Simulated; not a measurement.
# F6KAgCs2, r2SCAN: a self-consistent calculation at fixed positions

Program: an electronic-structure code (development build), plane waves with its own PAW datasets. The cell is strained, with displaced atoms. It was generated, and needn't be a real material.

## Input

Lengths are in Å, energies in eV and positions fractional. Keys for the starting density, mixing and convergence are left out.

```yaml
crystal:
  lattice:
    - [-0.0901, 4.796624, 4.60869]
    - [4.537233, -0.090627, 4.609216]
    - [4.590047, 4.849965, -0.14344]
  atoms:
    - { symbol: F, position: [0.786854, 0.23275, 0.214815] }
    - { symbol: F, position: [0.233851, 0.769418, 0.213415] }
    - { symbol: F, position: [0.228351, 0.769859, 0.793323] }
    - { symbol: F, position: [0.755368, 0.222644, 0.76253] }
    - { symbol: F, position: [0.23842, 0.254255, 0.759956] }
    - { symbol: F, position: [0.777464, 0.768235, 0.22599] }
    - { symbol: K, position: [0.506003, 0.508598, 0.486781] }
    - { symbol: Ag, position: [0.006318, 0.99244, 0.014667] }
    - { symbol: Cs, position: [0.257687, 0.249845, 0.222001] }
    - { symbol: Cs, position: [0.739671, 0.751923, 0.74123] }
kpoints:
  mp_grid: { grid: [4, 4, 3], shift: [0.5, 0.5, 0.0] }
magnetization:
  spin_polarized: false
scf:
  occupations: { method: gaussian, width: 0.0207 }
  lower_state_search: "off"
hamiltonian:
  pseudopotentials: { kind: paw }
  xc: r2scan
basis:
  ecutwfc: 500
```

## Result

- Free energy: -25381.9898 eV per cell, -2538.1990 eV per atom (its zero depends on the PAW datasets)
- Energy extrapolated to zero smearing: -25381.9874 eV per cell
- Valence electrons: 88
- k-points at the start of the run: 24
- Spin: not polarised

Electrons near each atom are the smooth valence density's integral over a sphere (radii in Å: F 0.96, K 1.40, Ag 1.40, Cs 1.40). The spheres may overlap, only waves up to 11 Å⁻¹ are summed, and the values aren't ionic charges.

| Atom | Electrons |
|---|---|
| F 1 | 6.66 |
| F 2 | 6.68 |
| F 3 | 6.65 |
| F 4 | 6.64 |
| F 5 | 6.65 |
| F 6 | 6.67 |
| K 7 | 7.90 |
| Ag 8 | 17.96 |
| Cs 9 | 6.67 |
| Cs 10 | 6.67 |

Long-wave Fourier components of the smooth valence density, as the integral over the cell of the density times exp(-iG·r), in electrons:

| h k l | d, Å | Re | Im |
|---|---|---|---|
| 0 0 1 | 5.541 | 16.5 | -1.80 |
| 1 0 0 | 5.462 | 13.3 | -0.53 |
| 0 1 0 | 5.454 | 13.2 | 1.08 |
| 1 1 1 | 5.320 | 12.9 | -1.40 |
| 1 0 1 | 4.867 | 24.5 | -5.56 |
| 1 1 0 | 4.677 | 24.3 | 1.05 |
| 0 1 1 | 4.607 | 25.3 | -0.31 |
| 0 1 -1 | 3.425 | 15.1 | 2.29 |
| 1 -1 0 | 3.360 | 15.3 | -0.37 |
| 1 0 -1 | 3.334 | 15.7 | 0.07 |
| 1 1 2 | 3.332 | 15.7 | -1.86 |
| 2 1 1 | 3.322 | 14.5 | -2.97 |
| 1 2 1 | 3.233 | 14.4 | 4.43 |
| 1 0 2 | 2.935 | 6.97 | -4.48 |

This state isn't known to be the ground state.
